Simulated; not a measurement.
# Mo2InO8Rb, PBE: a self-consistent calculation at fixed positions

Program: an electronic-structure code (development build), plane waves with its own PAW datasets. The cell is a slab in vacuum. It was generated, and needn't be a real material.

## Input

Lengths are in Å, energies in eV and positions fractional. Keys for the starting density, mixing and convergence are left out.

```yaml
crystal:
  lattice:
    - [5.945279, 0.0, 0.0]
    - [-3.064714, -5.126183, 0.0]
    - [0.0, 0.0, 16.280155]
  atoms:
    - { symbol: Mo, position: [0.617657, 0.28124, 0.273105] }
    - { symbol: Mo, position: [0.310295, 0.624045, 0.060933] }
    - { symbol: In, position: [0.001011, 0.994883, 0.164859] }
    - { symbol: O, position: [0.613674, 0.253548, 0.389161] }
    - { symbol: O, position: [0.282832, 0.600962, 0.407242] }
    - { symbol: Rb, position: [0.982148, 0.964281, 0.399087] }
    - { symbol: O, position: [0.274904, 0.104807, 0.246796] }
    - { symbol: O, position: [0.848778, 0.654482, 0.245281] }
    - { symbol: O, position: [0.836316, 0.115396, 0.248411] }
    - { symbol: O, position: [0.164863, 0.310662, 0.091673] }
    - { symbol: O, position: [0.682582, 0.824807, 0.085581] }
    - { symbol: O, position: [0.127764, 0.807513, 0.092094] }
kpoints:
  mp_grid: { grid: [4, 4, 1], shift: [0.0, 0.5, 0.0] }
magnetization:
  spin_polarized: false
scf:
  occupations: { method: fermi_dirac }
  lower_state_search: "off"
hamiltonian:
  pseudopotentials: { kind: paw }
  xc: pbe
basis:
  ecutwfc: 420
```

## Result

- Free energy: -23309.1690 eV per cell, -1942.4308 eV per atom (its zero depends on the PAW datasets)
- Energy extrapolated to zero smearing: -23308.9492 eV per cell
- Valence electrons: 98
- k-points at the start of the run: 8
- Spin: not polarised

Electrons near each atom are the smooth valence density's integral over a sphere (radii in Å: Mo 1.40, In 1.40, O 0.95, Rb 1.40). The spheres may overlap, only waves up to 11 Å⁻¹ are summed, and the values aren't ionic charges.

| Atom | Electrons |
|---|---|
| Mo 1 | 13.08 |
| Mo 2 | 13.29 |
| In 3 | 12.14 |
| O 4 | 5.48 |
| O 5 | 5.20 |
| Rb 6 | 7.44 |
| O 7 | 5.79 |
| O 8 | 5.57 |
| O 9 | 5.62 |
| O 10 | 5.85 |
| O 11 | 5.60 |
| O 12 | 5.62 |

Long-wave Fourier components of the smooth valence density, as its integral over the cell times exp(-iG·r), in electrons:

| h k l | d, Å | Re | Im |
|---|---|---|---|
| 0 0 1 | 16.280 | 15.9 | -69.2 |
| 0 0 2 | 8.140 | -12.9 | -13.2 |
| 0 0 3 | 5.427 | 1.69 | -17.0 |
| 1 -1 0 | 5.183 | 9.10 | -0.44 |
| 0 1 0 | 5.126 | 9.98 | -0.72 |
| 1 0 0 | 5.103 | 9.10 | -3.77 |
| 1 -1 1 | 4.939 | -3.20 | 5.01 |
| 1 -1 -1 | 4.939 | 14.1 | 20.5 |
| 0 1 1 | 4.889 | -8.47 | 1.74 |
| 0 1 -1 | 4.889 | 7.17 | 24.8 |
| 1 0 1 | 4.869 | 10.0 | -19.4 |
| 1 0 -1 | 4.869 | 0.66 | -4.21 |
| 1 -1 2 | 4.372 | 7.85 | 11.3 |
| 1 -1 -2 | 4.372 | -15.0 | 32.7 |

This state isn't known to be the ground state.
